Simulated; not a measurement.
# Ga2Lu2Pd2, a composed functional: a self-consistent calculation at fixed positions

Program: an electronic-structure code (development build), plane waves with its own PAW datasets. The cell is a known structure type with other elements put in, then strained and with its atoms displaced. It was generated, and needn't be a real material.

## Input

Lengths are in Å, energies in eV and positions fractional. Keys for the starting density, mixing and convergence are left out.

```yaml
crystal:
  lattice:
    - [4.076822, 0.006849, 0.110728]
    - [-2.03248, 3.619282, -0.076438]
    - [0.179942, -0.039545, 6.867804]
  atoms:
    - { symbol: Ga, position: [0.347391, 0.701746, 0.335824] }
    - { symbol: Ga, position: [0.625316, 0.325134, 0.792455] }
    - { symbol: Lu, position: [0.006196, 0.999118, 0.975997] }
    - { symbol: Lu, position: [0.005265, 0.99052, 0.476226] }
    - { symbol: Pd, position: [0.340443, 0.675354, 0.702329] }
    - { symbol: Pd, position: [0.650822, 0.33968, 0.189305] }
kpoints:
  mp_grid: { grid: [5, 5, 3], shift: [0.5, 0.0, 0.0] }
magnetization:
  spin_polarized: false
scf:
  occupations: { method: fermi_dirac }
  lower_state_search: "off"
hamiltonian:
  pseudopotentials: { kind: paw }
  xc: { exchange: b88, correlation: lyp }
basis:
  ecutwfc: 420
```

## Result

- Free energy: -51074.2233 eV per cell, -8512.3705 eV per atom (its zero depends on the PAW datasets)
- Energy extrapolated to zero smearing: -51074.1434 eV per cell
- Valence electrons: 112
- k-points at the start of the run: 38
- Spin: not polarised

Electrons near each atom are the smooth valence density's integral over a sphere (radii in Å: Ga 1.40, Lu 1.40, Pd 1.40). The spheres may overlap, only waves up to 11 Å⁻¹ are summed, and the values aren't ionic charges.

| Atom | Electrons |
|---|---|
| Ga 1 | 12.63 |
| Ga 2 | 12.65 |
| Lu 3 | 23.13 |
| Lu 4 | 23.25 |
| Pd 5 | 17.75 |
| Pd 6 | 17.61 |

Long-wave Fourier components of the smooth valence density, as its integral over the cell times exp(-iG·r), in electrons:

| h k l | d, Å | Re | Im |
|---|---|---|---|
| 0 0 1 | 6.860 | -1.73 | 1.76 |
| 0 1 0 | 3.623 | 17.3 | 2.51 |
| 1 0 0 | 3.556 | 10.1 | -2.87 |
| 1 -1 0 | 3.544 | 16.8 | -5.07 |
| 0 0 2 | 3.430 | 2.45 | 8.48 |
| 0 1 -1 | 3.219 | 3.61 | -14.1 |
| 1 -1 1 | 3.218 | -3.34 | -12.3 |
| 1 0 1 | 3.211 | 6.35 | 11.0 |
| 0 1 1 | 3.188 | -4.51 | -15.8 |
| 1 0 -1 | 3.106 | -5.57 | 13.6 |
| 1 -1 -1 | 3.084 | 7.77 | -12.9 |
| 1 -1 2 | 2.532 | 38.1 | 10.0 |
| 1 0 2 | 2.521 | 49.2 | 7.18 |
| 0 1 -2 | 2.505 | 45.2 | -8.84 |

This state isn't known to be the ground state.
